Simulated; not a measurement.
# As2Ag6Se6, RPBE: a self-consistent calculation at fixed positions

Program: an electronic-structure code (development build), plane waves with its own PAW datasets. The cell matches entry 8103405 of the Crystallography Open Database, at 1.016 times its volume per atom.

## Input

Lengths are in Å, energies in eV and positions fractional. Keys for the starting density, mixing and convergence are left out.

```yaml
crystal:
  lattice:
    - [5.67863505, 3.27856113, 2.93472704]
    - [-5.67863505, 3.27856113, 2.93472704]
    - [0.0, -6.55712226, 2.93472704]
  atoms:
    - { symbol: As, position: [0.0, 0.0, 0.0] }
    - { symbol: As, position: [0.5, 0.5, 0.5] }
    - { symbol: Ag, position: [0.4789, 0.2835, 0.9216] }
    - { symbol: Ag, position: [0.9216, 0.4789, 0.2835] }
    - { symbol: Ag, position: [0.2835, 0.9216, 0.4789] }
    - { symbol: Ag, position: [0.4216, 0.7835, 0.9789] }
    - { symbol: Ag, position: [0.7835, 0.9789, 0.4216] }
    - { symbol: Ag, position: [0.9789, 0.4216, 0.7835] }
    - { symbol: Se, position: [0.5819, 0.2462, 0.2717] }
    - { symbol: Se, position: [0.2717, 0.5819, 0.2462] }
    - { symbol: Se, position: [0.2462, 0.2717, 0.5819] }
    - { symbol: Se, position: [0.7717, 0.7462, 0.0819] }
    - { symbol: Se, position: [0.7462, 0.0819, 0.7717] }
    - { symbol: Se, position: [0.0819, 0.7717, 0.7462] }
kpoints:
  mp_grid: { grid: [3, 3, 3], shift: [0.0, 0.0, 0.0] }
magnetization:
  spin_polarized: false
scf:
  occupations: { method: fermi_dirac }
hamiltonian:
  pseudopotentials: { kind: paw }
  xc: rpbe
basis:
  ecutwfc: 420
```

## Result

- Free energy: -88167.2663 eV per cell, -6297.6619 eV per atom (its zero depends on the PAW datasets)
- Energy extrapolated to zero smearing: -88167.2653 eV per cell
- Valence electrons: 240
- k-points at the start of the run: 6
- Spin: not polarised

Electrons near each atom are the smooth valence density's integral over a sphere (radii in Å: As 1.40, Ag 1.40, Se 1.40). The spheres may overlap, only waves up to 11 Å⁻¹ are summed, and the values aren't ionic charges.

| Atom | Electrons |
|---|---|
| As 1 | 13.96 |
| As 2 | 13.96 |
| Ag 3 | 18.02 |
| Ag 4 | 18.02 |
| Ag 5 | 18.02 |
| Ag 6 | 18.02 |
| Ag 7 | 18.02 |
| Ag 8 | 18.02 |
| Se 9 | 15.07 |
| Se 10 | 15.07 |
| Se 11 | 15.07 |
| Se 12 | 15.07 |
| Se 13 | 15.07 |
| Se 14 | 15.07 |

Long-wave Fourier components of the smooth valence density, as the integral over the cell of the density times exp(-iG·r), in electrons:

| h k l | d, Å | Re | Im |
|---|---|---|---|
| 0 1 -1 | 5.679 | -12.6 | 0.00 |
| 1 0 -1 | 5.679 | -12.6 | 0.00 |
| 1 -1 0 | 5.679 | -12.6 | 0.00 |
| 0 1 1 | 4.018 | 11.7 | 28.9 |
| 1 0 1 | 4.018 | 11.7 | 28.9 |
| 1 1 0 | 4.018 | 11.7 | 28.9 |
| 0 2 -1 | 3.425 | -28.0 | 12.7 |
| 1 -2 0 | 3.425 | 28.0 | 12.7 |
| 2 0 -1 | 3.425 | 28.0 | -12.7 |
| 2 -1 0 | 3.425 | -28.0 | 12.7 |
| 0 1 -2 | 3.425 | 28.0 | 12.7 |
| 1 0 -2 | 3.425 | -28.0 | -12.7 |
| 0 0 2 | 3.280 | 3.98 | 25.9 |
| 0 2 0 | 3.280 | 3.98 | 25.9 |

This state isn't known to be the ground state.
